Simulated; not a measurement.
# O12Ni2Mo2Sr4, PBE +U: a self-consistent calculation at fixed positions

Program: an electronic-structure code (development build), plane waves with its own PAW datasets. The cell matches entry 4031530 of the Crystallography Open Database, at 1.026 times its volume per atom.

## Input

Lengths are in Å, energies in eV and positions fractional. Keys for the starting density, mixing and convergence are left out.

```yaml
crystal:
  lattice:
    - [0.0, 0.0, 7.96222386]
    - [-5.59626892, 5.59626892, 0.0]
    - [2.79813446, 2.79813446, -3.98111193]
  atoms:
    - { symbol: O, position: [0.2426, 0.0, 0.0] }
    - { symbol: O, position: [0.7426, 0.5, 0.0] }
    - { symbol: O, position: [0.2574, 0.5, 0.0] }
    - { symbol: O, position: [0.7574, 0.0, 0.0] }
    - { symbol: Ni, position: [0.0, 0.5, 0.0] }
    - { symbol: Ni, position: [0.5, 0.0, 0.0] }
    - { symbol: Mo, position: [0.0, 0.0, 0.0] }
    - { symbol: Mo, position: [0.5, 0.5, 0.0] }
    - { symbol: Sr, position: [0.0, 0.75, 0.5] }
    - { symbol: Sr, position: [0.5, 0.25, 0.5] }
    - { symbol: Sr, position: [0.0, 0.25, 0.5] }
    - { symbol: Sr, position: [0.5, 0.75, 0.5] }
    - { symbol: O, position: [0.2438, 0.9749, 0.4876] }
    - { symbol: O, position: [0.7438, 0.4749, 0.4876] }
    - { symbol: O, position: [0.0251, 0.2438, 0.0502] }
    - { symbol: O, position: [0.5251, 0.7438, 0.0502] }
    - { symbol: O, position: [0.2562, 0.5251, 0.5124] }
    - { symbol: O, position: [0.7562, 0.0251, 0.5124] }
    - { symbol: O, position: [0.4749, 0.2562, 0.9498] }
    - { symbol: O, position: [0.9749, 0.7562, 0.9498] }
kpoints:
  mp_grid: { grid: [3, 3, 5], shift: [0.5, 0.5, 0.5] }
magnetization:
  spin_polarized: true
scf:
  occupations: { method: cold, width: 0.0101 }
hamiltonian:
  pseudopotentials: { kind: paw }
  xc: pbe
  hubbard:
    projectors: all-electron-ortho-atomic
    sites:
      - { species: Mo, l: d, u_eff: 1.32 }
      - { species: Ni, l: d, u_eff: 4.28 }
basis:
  ecutwfc: 420
```

## Result

- Free energy: -42587.1156 eV per cell, -2129.3558 eV per atom (its zero depends on the PAW datasets)
- Energy extrapolated to zero smearing: -42587.1156 eV per cell
- Valence electrons: 176
- k-points at the start of the run: 23 (the crystal's symmetry wasn't imposed)
- Spin: collinear
- Total spin moment of the cell: about 0.0 μB

Electrons near each atom are the smooth valence density's integral over a sphere (radii in Å: O 0.95, Ni 1.38, Mo 1.40, Sr 1.40). The spheres may overlap, only waves up to 11 Å⁻¹ are summed, and the values aren't ionic charges. The spin moments are the program's own, from other spheres that don't overlap.

| Atom | Electrons | Spin moment, μB |
|---|---|---|
| O 1 | 5.72 | 0.04 |
| O 2 | 5.72 | -0.04 |
| O 3 | 5.72 | -0.04 |
| O 4 | 5.72 | 0.04 |
| Ni 5 | 17.71 | -1.67 |
| Ni 6 | 17.71 | 1.67 |
| Mo 7 | 13.61 | 0.01 |
| Mo 8 | 13.61 | -0.01 |
| Sr 9 | 8.02 | 0.00 |
| Sr 10 | 8.02 | 0.00 |
| Sr 11 | 8.02 | 0.00 |
| Sr 12 | 8.02 | 0.00 |
| O 13 | 5.72 | 0.04 |
| O 14 | 5.72 | -0.04 |
| O 15 | 5.72 | -0.04 |
| O 16 | 5.72 | 0.04 |
| O 17 | 5.72 | -0.04 |
| O 18 | 5.72 | 0.04 |
| O 19 | 5.72 | 0.04 |
| O 20 | 5.72 | -0.04 |

Long-wave Fourier components of the smooth valence density, as its integral over the cell times exp(-iG·r), in electrons:

| h k l | d, Å | Re | Im |
|---|---|---|---|
| 1 1 0 | 4.579 | -7.94 | 0.00 |
| 1 1 -1 | 4.579 | -7.94 | 0.00 |
| 1 -1 0 | 4.579 | -7.94 | 0.00 |
| 1 -1 -1 | 4.579 | -7.94 | 0.00 |
| 2 0 -1 | 3.981 | 45.1 | 0.00 |
| 0 0 1 | 3.957 | 43.9 | 0.00 |
| 0 2 0 | 3.957 | 43.9 | 0.00 |
| 2 0 0 | 2.807 | 39.0 | 0.00 |
| 2 0 -2 | 2.807 | 39.0 | 0.00 |
| 2 2 -1 | 2.807 | 39.0 | 0.00 |
| 2 -2 -1 | 2.807 | 39.0 | 0.00 |
| 0 2 1 | 2.798 | 41.4 | 0.00 |
| 0 2 -1 | 2.798 | 41.4 | 0.00 |
| 3 1 -2 | 2.398 | -13.3 | 0.00 |

This state isn't known to be the ground state.
